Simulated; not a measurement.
# BaZn, a composed functional: a self-consistent calculation at fixed positions

Program: an electronic-structure code (development build), plane waves with its own PAW datasets. The system is an isolated atom, molecule or cluster in a periodic box.

## Input

Lengths are in Å, energies in eV and positions fractional. Keys for the starting density, mixing and convergence are left out.

```yaml
crystal:
  lattice:
    - [12.587181, 0.0, 0.0]
    - [0.0, 13.728166, 0.0]
    - [0.0, 0.0, 9.916186]
  atoms:
    - { symbol: Ba, position: [0.635264, 0.981995, 0.700522] }
    - { symbol: Zn, position: [0.798414, 0.843997, 0.550625] }
kpoints:
  mp_grid: { grid: [1, 1, 1], shift: [0.0, 0.0, 0.0] }
magnetization:
  spin_polarized: false
scf:
  occupations: { method: fermi_dirac, width: 0.0161 }
  lower_state_search: "off"
hamiltonian:
  pseudopotentials: { kind: paw }
  xc: { exchange: slater, correlation: pbe }
basis:
  ecutwfc: 420
```

## Result

- Free energy: -8922.9221 eV per cell, -4461.4610 eV per atom (its zero depends on the PAW datasets)
- Energy extrapolated to zero smearing: -8922.9221 eV per cell
- Valence electrons: 22
- k-points at the start of the run: 1
- Spin: not polarised

Electrons near each atom are the smooth valence density's integral over a sphere (radii in Å: Ba 1.40, Zn 1.40). The spheres may overlap, only waves up to 11 Å⁻¹ are summed, and the values aren't ionic charges.

| Atom | Electrons |
|---|---|
| Ba 1 | 7.22 |
| Zn 2 | 10.90 |

Long-wave Fourier components of the smooth valence density, as its integral over the cell times exp(-iG·r), in electrons:

| h k l | d, Å | Re | Im |
|---|---|---|---|
| 0 1 0 | 13.728 | 15.8 | 10.8 |
| 1 0 0 | 12.587 | -2.56 | 18.0 |
| 0 0 1 | 9.916 | -13.6 | 11.8 |
| 1 1 0 | 9.278 | -13.5 | 14.7 |
| 1 -1 0 | 9.278 | 6.03 | 10.2 |
| 0 1 1 | 8.039 | -12.2 | 0.46 |
| 0 1 -1 | 8.039 | -4.63 | -18.8 |
| 1 0 1 | 7.789 | -10.7 | -16.0 |
| 1 0 -1 | 7.789 | 7.48 | -8.02 |
| 0 2 0 | 6.864 | 3.22 | 11.9 |
| 1 1 1 | 6.775 | 0.76 | -17.2 |
| 1 1 -1 | 6.775 | 15.8 | -2.26 |
| 1 -1 1 | 6.775 | -15.6 | -5.63 |
| 1 -1 -1 | 6.775 | -1.83 | -4.01 |

This state isn't known to be the ground state.
